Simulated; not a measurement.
# Ba2Co2Ag2Te6, PBE: a self-consistent calculation at fixed positions

Program: an electronic-structure code (development build), plane waves with its own PAW datasets. The cell is a known structure type with other elements put in, then strained and with its atoms displaced. It was generated, and needn't be a real material.

## Input

Lengths are in Å, energies in eV and positions fractional. Keys for the starting density, mixing and convergence are left out.

```yaml
crystal:
  lattice:
    - [4.491098, 0.036469, -0.024659]
    - [2.185045, -7.277667, -0.016257]
    - [0.062435, -0.005994, -11.244182]
  atoms:
    - { symbol: Ba, position: [0.741395, 0.490811, 0.747896] }
    - { symbol: Ba, position: [0.240206, 0.516964, 0.262056] }
    - { symbol: Co, position: [0.003729, 0.989863, 0.002678], spin: 3.0 }
    - { symbol: Co, position: [0.998056, 0.997516, 0.506589], spin: -3.0 }
    - { symbol: Ag, position: [0.469465, 0.061293, 0.748576] }
    - { symbol: Ag, position: [0.536981, 0.930697, 0.246537] }
    - { symbol: Te, position: [0.373822, 0.270305, 0.955107] }
    - { symbol: Te, position: [0.639539, 0.715372, 0.452132] }
    - { symbol: Te, position: [0.636359, 0.713029, 0.049298] }
    - { symbol: Te, position: [0.352451, 0.279702, 0.550094] }
    - { symbol: Te, position: [0.095267, 0.851178, 0.750927] }
    - { symbol: Te, position: [0.915108, 0.156405, 0.250894] }
kpoints:
  mp_grid: { grid: [4, 3, 2], shift: [0.5, 0.0, 0.0] }
magnetization:
  spin_polarized: true
scf:
  occupations: { method: fermi_dirac }
hamiltonian:
  pseudopotentials: { kind: paw }
  xc: pbe
basis:
  ecutwfc: 420
```

## Result

- Free energy: -79216.1334 eV per cell, -6601.3444 eV per atom (its zero depends on the PAW datasets)
- Energy extrapolated to zero smearing: -79215.9511 eV per cell
- Valence electrons: 188
- k-points at the start of the run: 12
- Spin: collinear
- Total spin moment of the cell: about -0.1 μB

Electrons near each atom are the smooth valence density's integral over a sphere (radii in Å: Ba 1.40, Co 1.39, Ag 1.40, Te 1.40). The spheres may overlap, only waves up to 11 Å⁻¹ are summed, and the values aren't ionic charges. The spin moments are the program's own, from other spheres that don't overlap.

| Atom | Electrons | Spin moment, μB |
|---|---|---|
| Ba 1 | 7.35 | 0.00 |
| Ba 2 | 7.36 | 0.00 |
| Co 3 | 15.81 | 2.19 |
| Co 4 | 15.80 | -2.21 |
| Ag 5 | 18.12 | -0.01 |
| Ag 6 | 18.08 | 0.00 |
| Te 7 | 14.05 | 0.02 |
| Te 8 | 14.09 | -0.04 |
| Te 9 | 14.07 | 0.03 |
| Te 10 | 14.08 | -0.04 |
| Te 11 | 14.14 | -0.01 |
| Te 12 | 14.11 | 0.01 |

Long-wave Fourier components of the smooth valence density, as its integral over the cell times exp(-iG·r), in electrons:

| h k l | d, Å | Re | Im |
|---|---|---|---|
| 0 0 1 | 11.244 | -0.46 | 0.22 |
| 0 1 0 | 7.295 | 53.8 | 1.71 |
| 0 1 1 | 6.123 | 9.72 | 2.49 |
| 0 1 -1 | 6.117 | -6.90 | -1.10 |
| 0 0 2 | 5.622 | 0.94 | -2.56 |
| 0 1 2 | 4.456 | -10.2 | -2.40 |
| 0 1 -2 | 4.450 | -9.55 | 2.54 |
| 1 0 0 | 4.312 | -12.3 | -0.07 |
| 1 1 0 | 4.272 | -8.25 | -1.32 |
| 1 0 1 | 4.040 | 17.4 | -0.12 |
| 1 0 -1 | 4.012 | -20.5 | 1.27 |
| 1 1 1 | 4.008 | -14.6 | 1.16 |
| 1 1 -1 | 3.979 | 16.0 | -0.68 |
| 0 0 3 | 3.748 | 1.42 | 0.58 |

This state isn't known to be the ground state.
